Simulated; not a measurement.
# Cu2F4, PBE +U: a self-consistent calculation at fixed positions

Program: an electronic-structure code (development build), plane waves with its own PAW datasets. The cell is strained, with displaced atoms. It was generated, and needn't be a real material.

## Input

Lengths are in Å, energies in eV and positions fractional. Keys for the starting density, mixing and convergence are left out.

```yaml
crystal:
  lattice:
    - [3.44637, -0.015095, -0.014185]
    - [-0.020843, 4.679821, 0.047717]
    - [0.541228, 0.045488, 4.735093]
  atoms:
    - { symbol: Cu, position: [0.988369, 0.002034, 0.002876] }
    - { symbol: Cu, position: [0.474504, 0.52673, 0.509823] }
    - { symbol: F, position: [0.945907, 0.313284, 0.278482] }
    - { symbol: F, position: [0.553752, 0.800071, 0.191531] }
    - { symbol: F, position: [0.046731, 0.720183, 0.709073] }
    - { symbol: F, position: [0.476783, 0.212228, 0.787206] }
kpoints:
  mp_grid: { grid: [5, 4, 4], shift: [0.0, 0.5, 0.5] }
magnetization:
  spin_polarized: true
scf:
  occupations: { method: fermi_dirac }
hamiltonian:
  pseudopotentials: { kind: paw }
  xc: pbe
  hubbard:
    projectors: all-electron-ortho-atomic
    sites: [{ species: Cu, l: d, u_eff: 5.36 }]
basis:
  ecutwfc: 420
```

## Result

- Free energy: -16480.0916 eV per cell, -2746.6819 eV per atom (its zero depends on the PAW datasets)
- Energy extrapolated to zero smearing: -16480.0916 eV per cell
- Valence electrons: 66
- k-points at the start of the run: 40
- Spin: collinear
- Total spin moment of the cell: about 0.0 μB

Electrons near each atom are the smooth valence density's integral over a sphere (radii in Å: Cu 1.40, F 0.96). The spheres may overlap, only waves up to 11 Å⁻¹ are summed, and the values aren't ionic charges. The spin moments are the program's own, from other spheres that don't overlap.

| Atom | Electrons | Spin moment, μB |
|---|---|---|
| Cu 1 | 18.52 | -0.77 |
| Cu 2 | 18.45 | 0.77 |
| F 3 | 6.67 | -0.01 |
| F 4 | 6.71 | -0.01 |
| F 5 | 6.71 | 0.01 |
| F 6 | 6.68 | 0.01 |

Long-wave Fourier components of the smooth valence density, as its integral over the cell times exp(-iG·r), in electrons:

| h k l | d, Å | Re | Im |
|---|---|---|---|
| 0 0 1 | 4.737 | 1.05 | 0.85 |
| 0 1 0 | 4.679 | 0.04 | 2.75 |
| 1 0 0 | 3.425 | -0.03 | 0.04 |
| 0 1 1 | 3.363 | 31.0 | -2.88 |
| 0 1 -1 | 3.296 | 31.4 | -2.12 |
| 1 0 1 | 2.933 | 28.7 | 2.25 |
| 1 -1 0 | 2.779 | 20.6 | 4.92 |
| 1 1 0 | 2.749 | 22.7 | 1.40 |
| 1 0 -1 | 2.642 | 16.4 | 5.16 |
| 1 1 1 | 2.488 | -18.9 | 2.53 |
| 1 -1 1 | 2.481 | 18.4 | -1.01 |
| 0 0 2 | 2.368 | 9.36 | -3.75 |
| 0 2 0 | 2.340 | 9.26 | -2.29 |
| 1 -1 -1 | 2.320 | -14.1 | -2.96 |

This state isn't known to be the ground state.
